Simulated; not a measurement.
# Eu2Lu2Cu2Te6, PBE: a self-consistent calculation at fixed positions

Program: an electronic-structure code (development build), plane waves with its own PAW datasets. The cell is disordered. It was generated, and needn't be a real material.

## Input

Lengths are in Å, energies in eV and positions fractional. Keys for the starting density, mixing and convergence are left out.

```yaml
crystal:
  lattice:
    - [6.87472, -0.701679, -0.305445]
    - [-0.431027, 8.194616, 1.707159]
    - [1.68605, -0.463766, 6.326834]
  atoms:
    - { symbol: Eu, position: [0.065002, 0.296513, 0.560387] }
    - { symbol: Eu, position: [0.039151, 0.016246, 0.200178] }
    - { symbol: Lu, position: [0.189032, 0.698771, 0.495655] }
    - { symbol: Lu, position: [0.992813, 0.619434, 0.058283] }
    - { symbol: Cu, position: [0.363392, 0.43949, 0.003951] }
    - { symbol: Cu, position: [0.663068, 0.792234, 0.580995] }
    - { symbol: Te, position: [0.566804, 0.319589, 0.528735] }
    - { symbol: Te, position: [0.453635, 0.008066, 0.817796] }
    - { symbol: Te, position: [0.567784, 0.74029, 0.102352] }
    - { symbol: Te, position: [0.765192, 0.268392, 0.051641] }
    - { symbol: Te, position: [0.976062, 0.932027, 0.755383] }
    - { symbol: Te, position: [0.470295, 0.032104, 0.34275] }
kpoints:
  mp_grid: { grid: [3, 3, 3], shift: [0.5, 0.5, 0.5] }
magnetization:
  spin_polarized: false
scf:
  occupations: { method: fermi_dirac }
  lower_state_search: "off"
hamiltonian:
  pseudopotentials: { kind: paw }
  xc: pbe
basis:
  ecutwfc: 420
```

## Result

- Free energy: -102114.6925 eV per cell, -8509.5577 eV per atom (its zero depends on the PAW datasets)
- Energy extrapolated to zero smearing: -102113.7205 eV per cell
- Valence electrons: 218
- k-points at the start of the run: 14
- Spin: not polarised

Electrons near each atom are the smooth valence density's integral over a sphere (radii in Å: Eu 1.40, Lu 1.40, Cu 1.40, Te 1.40). The spheres may overlap, only waves up to 11 Å⁻¹ are summed, and the values aren't ionic charges.

| Atom | Electrons |
|---|---|
| Eu 1 | 14.73 |
| Eu 2 | 14.75 |
| Lu 3 | 22.79 |
| Lu 4 | 22.71 |
| Cu 5 | 18.05 |
| Cu 6 | 18.14 |
| Te 7 | 14.03 |
| Te 8 | 14.04 |
| Te 9 | 14.05 |
| Te 10 | 14.14 |
| Te 11 | 14.18 |
| Te 12 | 14.15 |

Long-wave Fourier components of the smooth valence density, as its integral over the cell times exp(-iG·r), in electrons:

| h k l | d, Å | Re | Im |
|---|---|---|---|
| 0 1 0 | 8.175 | 7.77 | 21.8 |
| 1 0 0 | 6.625 | 0.15 | -6.63 |
| 0 0 1 | 6.326 | 1.07 | -4.19 |
| 1 -1 0 | 5.705 | -13.3 | 0.44 |
| 0 1 1 | 5.426 | -18.0 | 2.44 |
| 1 0 1 | 5.257 | 3.74 | 7.18 |
| 1 1 0 | 4.726 | -3.69 | 21.9 |
| 0 1 -1 | 4.666 | -17.5 | -12.5 |
| 1 -1 1 | 4.467 | 3.35 | 4.63 |
| 1 1 1 | 4.377 | -4.23 | -0.91 |
| 1 0 -1 | 4.105 | 9.48 | 11.5 |
| 0 2 0 | 4.088 | -15.4 | 5.42 |
| 1 -1 -1 | 4.039 | 14.1 | -16.5 |
| 1 -2 0 | 3.818 | 13.8 | -3.73 |

This state isn't known to be the ground state.
